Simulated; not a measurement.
# Pr2Se2, PBE: a self-consistent calculation at fixed positions

Program: an electronic-structure code (development build), plane waves with its own PAW datasets. The cell is strained, with displaced atoms. It was generated, and needn't be a real material.

## Input

Lengths are in Å, energies in eV and positions fractional. Keys for the starting density, mixing and convergence are left out.

```yaml
crystal:
  lattice:
    - [-3.04612, 6.07449, 3.027289]
    - [3.075066, -0.006364, 3.068962]
    - [3.061468, 3.041301, 0.007234]
  atoms:
    - { symbol: Pr, position: [0.943782, 0.958716, 0.112044] }
    - { symbol: Pr, position: [0.471868, 0.488876, 0.960036] }
    - { symbol: Se, position: [0.276342, 0.795187, 0.481302] }
    - { symbol: Se, position: [0.758788, 0.312726, 0.552921] }
kpoints:
  mp_grid: { grid: [3, 5, 5], shift: [0.0, 0.5, 0.0] }
magnetization:
  spin_polarized: false
scf:
  occupations: { method: fermi_dirac }
  lower_state_search: "off"
hamiltonian:
  pseudopotentials: { kind: paw }
  xc: pbe
basis:
  ecutwfc: 420
```

## Result

- Free energy: -24812.0194 eV per cell, -6203.0048 eV per atom (its zero depends on the PAW datasets)
- Energy extrapolated to zero smearing: -24811.5554 eV per cell
- Valence electrons: 58
- k-points at the start of the run: 38
- Spin: not polarised

Electrons near each atom are the smooth valence density's integral over a sphere (radii in Å: Pr 1.40, Se 1.40). The spheres may overlap, only waves up to 11 Å⁻¹ are summed, and the values aren't ionic charges.

| Atom | Electrons |
|---|---|
| Pr 1 | 10.52 |
| Pr 2 | 10.55 |
| Se 3 | 15.16 |
| Se 4 | 15.29 |

Long-wave Fourier components of the smooth valence density, as the integral over the cell of the density times exp(-iG·r), in electrons:

| h k l | d, Å | Re | Im |
|---|---|---|---|
| 1 0 0 | 7.016 | -2.14 | 2.05 |
| 0 1 0 | 3.697 | -1.53 | 1.85 |
| 0 1 1 | 3.697 | 5.80 | -8.42 |
| 1 0 1 | 3.673 | -3.85 | -4.58 |
| 1 -1 0 | 3.540 | -9.58 | -4.08 |
| 1 1 1 | 3.530 | -6.95 | 15.2 |
| 0 0 1 | 3.519 | -11.4 | -0.22 |
| 2 0 0 | 3.508 | -11.7 | 12.1 |
| 1 -1 -1 | 3.061 | 29.4 | 10.2 |
| 1 1 0 | 3.055 | 30.1 | -4.88 |
| 2 0 1 | 3.041 | 31.1 | -3.78 |
| 2 -1 0 | 2.805 | 3.17 | 1.20 |
| 2 1 1 | 2.796 | -1.86 | 0.30 |
| 1 0 -1 | 2.795 | 3.18 | 4.82 |

This state isn't known to be the ground state. Spin polarisation was switched off, and a magnetic state may lie much lower.
